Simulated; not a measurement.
# Pd3Cm, r2SCAN: a self-consistent calculation at fixed positions

Program: an electronic-structure code (development build), plane waves with its own PAW datasets. The cell matches entry 1524326 of the Crystallography Open Database, at 1.036 times its volume per atom.

## Input

Lengths are in Å, energies in eV and positions fractional. Keys for the starting density, mixing and convergence are left out.

```yaml
crystal:
  lattice:
    - [4.196497, 0.0, 0.0]
    - [0.0, 4.196497, 0.0]
    - [0.0, 0.0, 4.196497]
  atoms:
    - { symbol: Pd, position: [0.0, 0.5, 0.5] }
    - { symbol: Pd, position: [0.5, 0.0, 0.5] }
    - { symbol: Pd, position: [0.5, 0.5, 0.0] }
    - { symbol: Cm, position: [0.0, 0.0, 0.0] }
kpoints:
  mp_grid: { grid: [4, 4, 4], shift: [0.0, 0.0, 0.0] }
magnetization:
  spin_polarized: false
scf:
  occupations: { method: fermi_dirac }
  lower_state_search: standard
hamiltonian:
  pseudopotentials: { kind: paw }
  xc: r2scan
basis:
  ecutwfc: 500
```

## Result

- Free energy: -37154.0433 eV per cell, -9288.5108 eV per atom (its zero depends on the PAW datasets)
- Energy extrapolated to zero smearing: -37153.9278 eV per cell
- Valence electrons: 72
- k-points at the start of the run: 36 (the crystal's symmetry wasn't imposed)
- Spin: not polarised

Electrons near each atom are the smooth valence density's integral over a sphere (radii in Å: Pd 1.40, Cm 1.40). The spheres may overlap, only waves up to 11 Å⁻¹ are summed, and the values aren't ionic charges.

| Atom | Electrons |
|---|---|
| Pd 1 | 17.30 |
| Pd 2 | 17.30 |
| Pd 3 | 17.30 |
| Cm 4 | 15.52 |

Long-wave Fourier components of the smooth valence density, as its integral over the cell times exp(-iG·r), in electrons:

| h k l | d, Å | Re | Im |
|---|---|---|---|
| 0 0 1 | 4.197 | -1.72 | 0.00 |
| 0 1 0 | 4.197 | -1.72 | 0.00 |
| 1 0 0 | 4.197 | -1.72 | 0.00 |
| 0 1 1 | 2.967 | -2.09 | 0.00 |
| 0 1 -1 | 2.967 | -2.09 | 0.00 |
| 1 0 1 | 2.967 | -2.09 | 0.00 |
| 1 0 -1 | 2.967 | -2.09 | 0.00 |
| 1 1 0 | 2.967 | -2.09 | 0.00 |
| 1 -1 0 | 2.967 | -2.09 | 0.00 |
| 1 1 1 | 2.423 | 36.0 | 0.00 |
| 1 1 -1 | 2.423 | 36.0 | 0.00 |
| 1 -1 1 | 2.423 | 36.0 | 0.00 |
| 1 -1 -1 | 2.423 | 36.0 | 0.00 |
| 0 0 2 | 2.098 | 29.8 | 0.00 |

This state isn't known to be the ground state.
